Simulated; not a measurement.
# Co2Sb2S2, a composed functional: a self-consistent calculation at fixed positions

Program: an electronic-structure code (development build), plane waves with its own PAW datasets. The cell is strained, with displaced atoms. It was generated, and needn't be a real material.

## Input

Lengths are in Å, energies in eV and positions fractional. Keys for the starting density, mixing and convergence are left out.

```yaml
crystal:
  lattice:
    - [5.027203, 0.026642, -0.003147]
    - [0.031994, 5.901561, -0.015854]
    - [-0.00233, -0.009775, 3.671537]
  atoms:
    - { symbol: Co, position: [0.304442, 0.975919, 0.993215] }
    - { symbol: Co, position: [0.71082, 0.493512, 0.501753] }
    - { symbol: Sb, position: [0.047611, 0.369263, 0.029032] }
    - { symbol: Sb, position: [0.94518, 0.858106, 0.527638] }
    - { symbol: S, position: [0.467474, 0.63505, 0.963921] }
    - { symbol: S, position: [0.50555, 0.138438, 0.458209] }
kpoints:
  mp_grid: { grid: [2, 2, 3], shift: [0, 0, 0] }
magnetization:
  spin_polarized: false
scf:
  occupations: { method: fermi_dirac }
hamiltonian:
  pseudopotentials: { kind: paw }
  xc:
    exchange: hjs_pbesol
    correlation: pbesol
    exx: { coeff: 0.162, omega: 0.194 }
basis:
  ecutwfc: 420
```

## Result

The hybrid ran on the mesh above. Its free energy and density were then corrected to a 4×3×5 mesh, by adding the change that a PBEsol run showed between the two meshes.

- Free energy: -24822.4149 eV per cell, -4137.0691 eV per atom (its zero depends on the PAW datasets)
- Valence electrons: 76
- k-points at the start of the run: 8
- Spin: not polarised

Electrons near each atom are the smooth valence density's integral over a sphere (radii in Å: Co 1.39, Sb 1.40, S 1.32). The spheres may overlap, only waves up to 11 Å⁻¹ are summed, and the values aren't ionic charges.

| Atom | Electrons |
|---|---|
| Co 1 | 17.05 |
| Co 2 | 16.99 |
| Sb 3 | 13.07 |
| Sb 4 | 13.07 |
| S 5 | 5.45 |
| S 6 | 5.35 |

Long-wave Fourier components of the smooth valence density, as its integral over the cell times exp(-iG·r), in electrons:

| h k l | d, Å | Re | Im |
|---|---|---|---|
| 0 1 0 | 5.901 | -0.91 | 2.24 |
| 1 0 0 | 5.027 | 5.26 | 0.21 |
| 1 1 0 | 3.847 | -3.70 | -22.0 |
| 1 -1 0 | 3.807 | -0.04 | -21.6 |
| 0 0 1 | 3.671 | -0.02 | 0.54 |
| 0 1 -1 | 3.125 | 13.9 | -8.71 |
| 0 1 1 | 3.110 | 6.96 | -5.43 |
| 1 0 -1 | 2.967 | -0.57 | -29.9 |
| 1 0 1 | 2.963 | -1.48 | -30.3 |
| 0 2 0 | 2.951 | 21.3 | 17.0 |
| 1 1 -1 | 2.662 | -11.3 | -16.6 |
| 1 1 1 | 2.650 | -12.7 | -11.8 |
| 1 -1 1 | 2.646 | -13.9 | 17.5 |
| 1 -1 -1 | 2.639 | -17.5 | 13.1 |

This state isn't known to be the ground state.
